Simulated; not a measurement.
# Ni2Si2La, PBE: a self-consistent calculation at fixed positions

Program: an electronic-structure code (development build), plane waves with its own PAW datasets. The cell is a known structure type with other elements put in, then strained and with its atoms displaced. It was generated, and needn't be a real material.

## Input

Lengths are in Å, energies in eV and positions fractional. Keys for the starting density, mixing and convergence are left out.

```yaml
crystal:
  lattice:
    - [-0.030829, 4.245175, -0.009963]
    - [4.209716, -0.030829, 0.004507]
    - [2.084045, 2.119107, -5.043796]
  atoms:
    - { symbol: Ni, position: [0.821808, 0.289488, 0.478255] }
    - { symbol: Ni, position: [0.229458, 0.72632, 0.492836] }
    - { symbol: Si, position: [0.437633, 0.394942, 0.24115] }
    - { symbol: Si, position: [0.606624, 0.63413, 0.765698] }
    - { symbol: La, position: [0.980559, 0.005267, 0.993098] }
kpoints:
  mp_grid: { grid: [5, 5, 4], shift: [0.0, 0.5, 0.5] }
magnetization:
  spin_polarized: false
scf:
  occupations: { method: fermi_dirac }
  lower_state_search: "off"
hamiltonian:
  pseudopotentials: { kind: paw }
  xc: pbe
basis:
  ecutwfc: 420
```

## Result

- Free energy: -19204.2658 eV per cell, -3840.8532 eV per atom (its zero depends on the PAW datasets)
- Energy extrapolated to zero smearing: -19204.2025 eV per cell
- Valence electrons: 55
- k-points at the start of the run: 50
- Spin: not polarised

Electrons near each atom are the smooth valence density's integral over a sphere (radii in Å: Ni 1.38, Si 1.40, La 1.40). The spheres may overlap, only waves up to 11 Å⁻¹ are summed, and the values aren't ionic charges.

| Atom | Electrons |
|---|---|
| Ni 1 | 17.63 |
| Ni 2 | 17.63 |
| Si 3 | 3.53 |
| Si 4 | 3.39 |
| La 5 | 8.24 |

Long-wave Fourier components of the smooth valence density, as its integral over the cell times exp(-iG·r), in electrons:

| h k l | d, Å | Re | Im |
|---|---|---|---|
| 0 0 1 | 5.041 | -24.4 | -2.63 |
| 1 0 1 | 3.919 | -3.73 | 1.86 |
| 1 0 0 | 3.906 | 11.1 | -0.21 |
| 0 1 0 | 3.887 | -2.96 | 0.37 |
| 0 1 1 | 3.881 | 7.61 | 0.58 |
| 1 -1 0 | 3.011 | -21.0 | 3.55 |
| 1 1 1 | 2.967 | -18.5 | 2.91 |
| 1 0 2 | 2.641 | 9.09 | 0.56 |
| 0 1 -1 | 2.629 | 9.96 | -1.16 |
| 1 0 -1 | 2.629 | -4.50 | 2.27 |
| 0 1 2 | 2.624 | 1.16 | -0.31 |
| 1 -1 1 | 2.591 | 27.9 | 0.06 |
| 1 -1 -1 | 2.579 | 27.6 | -4.69 |
| 1 1 2 | 2.559 | 25.7 | -0.12 |

This state isn't known to be the ground state.
